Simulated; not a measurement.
# SNC2F4, revPBE0: a self-consistent calculation at fixed positions

Program: an electronic-structure code (development build), plane waves with its own PAW datasets. The system is an isolated atom, molecule or cluster in a periodic box.

## Input

Lengths are in Å, energies in eV and positions fractional. Keys for the starting density, mixing and convergence are left out.

```yaml
crystal:
  lattice:
    - [11.942574, 0.0, 0.0]
    - [0.0, 13.220152, 0.0]
    - [0.0, 0.0, 12.330656]
  atoms:
    - { symbol: S, position: [0.60241386, 0.643687526, 0.597598637] }
    - { symbol: "N", position: [0.601754445, 0.581171024, 0.490846093] }
    - { symbol: C, position: [0.578800284, 0.473955817, 0.487616354], spin: 1.0 }
    - { symbol: C, position: [0.451947017, 0.454220184, 0.505113025] }
    - { symbol: F, position: [0.607499436, 0.438034108, 0.391666913] }
    - { symbol: F, position: [0.392500564, 0.513813046, 0.436991717] }
    - { symbol: F, position: [0.423581887, 0.471598133, 0.608333087] }
    - { symbol: F, position: [0.429357046, 0.356312474, 0.482383709] }
kpoints:
  mp_grid: { grid: [1, 1, 1], shift: [0, 0, 0] }
magnetization:
  spin_polarized: true
scf:
  occupations: { method: fermi_dirac, width: 0.0391 }
hamiltonian:
  pseudopotentials: { kind: paw }
  xc: revpbe0
basis:
  ecutwfc: 420
```

## Result

- Free energy: -5024.5617 eV per cell, -628.0702 eV per atom (its zero depends on the PAW datasets)
- Energy extrapolated to zero smearing: -5024.5617 eV per cell
- Valence electrons: 47
- k-points at the start of the run: 1
- Spin: collinear
- Total spin moment of the cell: about 1.0 μB

Electrons near each atom are the smooth valence density's integral over a sphere (radii in Å: S 1.32, N 1.02, C 1.06, F 0.96). The spheres may overlap, only waves up to 11 Å⁻¹ are summed, and the values aren't ionic charges. The spin moments are the program's own, from other spheres that don't overlap.

| Atom | Electrons | Spin moment, μB |
|---|---|---|
| S 1 | 5.74 | 0.23 |
| N 2 | 5.22 | 0.31 |
| C 3 | 4.83 | -0.16 |
| C 4 | 5.64 | -0.01 |
| F 5 | 6.89 | -0.05 |
| F 6 | 6.87 | -0.01 |
| F 7 | 6.89 | 0.00 |
| F 8 | 6.88 | 0.01 |

Long-wave Fourier components of the smooth valence density, as its integral over the cell times exp(-iG·r), in electrons:

| h k l | d, Å | Re | Im |
|---|---|---|---|
| 0 1 0 | 13.220 | -39.6 | -3.55 |
| 0 0 1 | 12.331 | -41.0 | -0.71 |
| 1 0 0 | 11.943 | -38.4 | 0.80 |
| 0 1 1 | 9.017 | 31.0 | 4.89 |
| 0 1 -1 | 9.017 | 38.0 | 2.18 |
| 1 1 0 | 8.862 | 27.6 | 3.76 |
| 1 -1 0 | 8.862 | 37.2 | -3.69 |
| 1 0 1 | 8.579 | 34.9 | 0.06 |
| 1 0 -1 | 8.579 | 32.5 | -0.37 |
| 1 1 1 | 7.196 | -23.0 | -7.22 |
| 1 1 -1 | 7.196 | -24.7 | -0.76 |
| 1 -1 1 | 7.196 | -37.2 | 5.19 |
| 1 -1 -1 | 7.196 | -28.3 | 1.44 |
| 0 2 0 | 6.610 | 23.2 | 6.47 |

This state isn't known to be the ground state.
